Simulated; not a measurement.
# Ti2Os2, ωPBEh: a self-consistent calculation at fixed positions

Program: an electronic-structure code (development build), plane waves with its own PAW datasets. The cell is strained, with displaced atoms. It was generated, and needn't be a real material.

## Input

Lengths are in Å, energies in eV and positions fractional. Keys for the starting density, mixing and convergence are left out.

```yaml
crystal:
  lattice:
    - [6.280777, -0.030488, -0.116476]
    - [-0.015244, 3.055828, 0.003761]
    - [-0.058238, 0.003761, 3.136333]
  atoms:
    - { symbol: Ti, position: [0.244412, 0.51578, 0.473716], spin: 1.0 }
    - { symbol: Ti, position: [0.751734, 0.490112, 0.48283], spin: 1.0 }
    - { symbol: Os, position: [0.00432, 0.973572, 0.007206], spin: 2.0 }
    - { symbol: Os, position: [0.517333, 0.980976, 0.001935], spin: 2.0 }
kpoints:
  mp_grid: { grid: [2, 4, 4], shift: [0, 0, 0] }
magnetization:
  spin_polarized: true
scf:
  occupations: { method: fermi_dirac }
hamiltonian:
  pseudopotentials: { kind: paw }
  xc: wpbeh
basis:
  ecutwfc: 420
```

## Result

The hybrid ran on the mesh above. Its free energy and density were then corrected to a 3×6×6 mesh, by adding the change that a PBE run showed between the two meshes.

- Free energy: -27753.5885 eV per cell, -6938.3971 eV per atom (its zero depends on the PAW datasets)
- Valence electrons: 56
- k-points at the start of the run: 20
- Spin: collinear, with every site's spin moment under 0.01 μB

Electrons near each atom are the smooth valence density's integral over a sphere (radii in Å: Ti 1.40, Os 1.40). The spheres may overlap, only waves up to 11 Å⁻¹ are summed, and the values aren't ionic charges.

| Atom | Electrons |
|---|---|
| Ti 1 | 11.16 |
| Ti 2 | 11.28 |
| Os 3 | 14.98 |
| Os 4 | 14.92 |

Long-wave Fourier components of the smooth valence density, as its integral over the cell times exp(-iG·r), in electrons:

| h k l | d, Å | Re | Im |
|---|---|---|---|
| 1 0 0 | 6.277 | 0.55 | 1.15 |
| 2 0 0 | 3.139 | 3.79 | -2.98 |
| 0 0 1 | 3.135 | 4.11 | -2.63 |
| 0 1 0 | 3.056 | 3.66 | 2.94 |
| 1 0 -1 | 2.847 | 0.12 | 0.96 |
| 1 0 1 | 2.764 | -0.64 | 0.28 |
| 1 -1 0 | 2.758 | -1.33 | 0.22 |
| 1 1 0 | 2.737 | 0.69 | 1.04 |
| 2 0 -1 | 2.260 | 23.2 | -2.55 |
| 2 -1 0 | 2.200 | 21.9 | -2.83 |
| 0 1 1 | 2.191 | 22.2 | 2.58 |
| 0 1 -1 | 2.186 | 21.9 | 0.40 |
| 2 1 0 | 2.179 | 22.1 | 0.14 |
| 2 0 1 | 2.178 | 21.8 | -0.26 |

This state isn't known to be the ground state.
